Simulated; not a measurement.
# S4Cl4Nb2, PBE: a self-consistent calculation at fixed positions

Program: an electronic-structure code (development build), plane waves with its own PAW datasets. The cell is strained, with displaced atoms. It was generated, and needn't be a real material.

## Input

Lengths are in Å, energies in eV and positions fractional. Keys for the starting density, mixing and convergence are left out.

```yaml
crystal:
  lattice:
    - [-0.804858, -0.106887, 6.012367]
    - [-0.405531, -5.39176, 3.100754]
    - [5.872832, -0.049926, 2.954777]
  atoms:
    - { symbol: S, position: [0.899824, 0.989818, 0.33114] }
    - { symbol: S, position: [0.126496, 0.999607, 0.678228] }
    - { symbol: Cl, position: [0.429121, 0.592208, 0.254967] }
    - { symbol: Cl, position: [0.005343, 0.581172, 0.756182] }
    - { symbol: Cl, position: [0.570755, 0.424311, 0.781826] }
    - { symbol: Cl, position: [0.000105, 0.420793, 0.248377] }
    - { symbol: Nb, position: [0.109646, 0.721549, 0.01532] }
    - { symbol: Nb, position: [0.883148, 0.270163, 0.000956] }
    - { symbol: S, position: [0.664127, 0.01317, 0.158138] }
    - { symbol: S, position: [0.356228, 0.990869, 0.845594] }
kpoints:
  mp_grid: { grid: [4, 4, 3], shift: [0.0, 0.5, 0.5] }
magnetization:
  spin_polarized: false
scf:
  occupations: { method: fermi_dirac }
  lower_state_search: "off"
hamiltonian:
  pseudopotentials: { kind: paw }
  xc: pbe
basis:
  ecutwfc: 420
```

## Result

- Free energy: -17039.5081 eV per cell, -1703.9508 eV per atom (its zero depends on the PAW datasets)
- Energy extrapolated to zero smearing: -17039.5064 eV per cell
- Valence electrons: 78
- k-points at the start of the run: 24
- Spin: not polarised

Electrons near each atom are the smooth valence density's integral over a sphere (radii in Å: S 1.32, Cl 1.28, Nb 1.40). The spheres may overlap, only waves up to 11 Å⁻¹ are summed, and the values aren't ionic charges.

| Atom | Electrons |
|---|---|
| S 1 | 5.53 |
| S 2 | 5.54 |
| Cl 3 | 6.25 |
| Cl 4 | 6.31 |
| Cl 5 | 6.32 |
| Cl 6 | 6.33 |
| Nb 7 | 11.59 |
| Nb 8 | 11.56 |
| S 9 | 5.65 |
| S 10 | 5.54 |

Long-wave Fourier components of the smooth valence density, as the integral over the cell of the density times exp(-iG·r), in electrons:

| h k l | d, Å | Re | Im |
|---|---|---|---|
| 0 0 1 | 6.213 | 23.9 | -1.16 |
| 0 1 0 | 5.336 | -4.38 | 0.67 |
| 1 1 0 | 5.117 | 14.1 | 0.20 |
| 1 0 0 | 4.982 | 17.6 | -0.08 |
| 1 1 1 | 4.682 | 11.5 | -0.35 |
| 1 0 1 | 4.567 | 14.1 | -0.23 |
| 0 1 1 | 4.055 | -1.95 | -0.64 |
| 0 1 -1 | 4.040 | -3.39 | -0.78 |
| 1 1 -1 | 3.480 | 0.81 | 1.33 |
| 1 0 -1 | 3.442 | 3.16 | 1.85 |
| 0 0 2 | 3.107 | -5.77 | 0.66 |
| 1 1 2 | 3.088 | 7.81 | 1.25 |
| 1 2 0 | 3.067 | -13.1 | -0.32 |
| 1 0 2 | 3.051 | 8.37 | -1.54 |

This state isn't known to be the ground state.
